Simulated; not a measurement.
# CaTiO3, PBE0: a self-consistent calculation at fixed positions

Program: an electronic-structure code (development build), plane waves with its own PAW datasets. The cell matches entry 1011211 of the Crystallography Open Database, at 0.989 times its volume per atom.

## Input

Lengths are in Å, energies in eV and positions fractional. Keys for the starting density, mixing and convergence are left out.

```yaml
crystal:
  lattice:
    - [3.78120432, 0.0, 0.0]
    - [0.0, 3.78120432, 0.0]
    - [0.0, 0.0, 3.78120432]
  atoms:
    - { symbol: Ca, position: [0.0, 0.0, 0.0] }
    - { symbol: Ti, position: [0.5, 0.5, 0.5] }
    - { symbol: O, position: [0.5, 0.5, 0.0] }
    - { symbol: O, position: [0.0, 0.5, 0.5] }
    - { symbol: O, position: [0.5, 0.0, 0.5] }
kpoints:
  mp_grid: { grid: [2, 2, 2], shift: [0, 0, 0] }
magnetization:
  spin_polarized: false
scf:
  occupations: { method: fermi_dirac }
hamiltonian:
  pseudopotentials: { kind: paw }
  xc: pbe0
basis:
  ecutwfc: 420
```

## Result

The hybrid ran on the mesh above. Its free energy and density were then corrected to a 5×5×5 mesh, by adding the change that a PBE run showed between the two meshes.

- Free energy: -6027.5160 eV per cell, -1205.5032 eV per atom (its zero depends on the PAW datasets)
- Valence electrons: 40
- k-points at the start of the run: 4
- Spin: not polarised

Electrons near each atom are the smooth valence density's integral over a sphere (radii in Å: Ca 1.40, Ti 1.40, O 0.95). The spheres may overlap, only waves up to 11 Å⁻¹ are summed, and the values aren't ionic charges.

| Atom | Electrons |
|---|---|
| Ca 1 | 8.37 |
| Ti 2 | 12.65 |
| O 3 | 5.84 |
| O 4 | 5.84 |
| O 5 | 5.84 |

Long-wave Fourier components of the smooth valence density, as its integral over the cell times exp(-iG·r), in electrons:

| h k l | d, Å | Re | Im |
|---|---|---|---|
| 0 0 1 | 3.781 | -6.83 | 0.00 |
| 0 1 0 | 3.781 | -6.83 | 0.00 |
| 1 0 0 | 3.781 | -6.83 | 0.00 |
| 0 1 1 | 2.674 | 7.29 | 0.00 |
| 0 1 -1 | 2.674 | 7.29 | 0.00 |
| 1 0 1 | 2.674 | 7.29 | 0.00 |
| 1 0 -1 | 2.674 | 7.29 | 0.00 |
| 1 1 0 | 2.674 | 7.29 | 0.00 |
| 1 -1 0 | 2.674 | 7.29 | 0.00 |
| 1 1 1 | 2.183 | 9.10 | 0.00 |
| 1 1 -1 | 2.183 | 9.10 | 0.00 |
| 1 -1 1 | 2.183 | 9.10 | 0.00 |
| 1 -1 -1 | 2.183 | 9.10 | 0.00 |
| 0 0 2 | 1.891 | 16.1 | 0.00 |

This state isn't known to be the ground state.
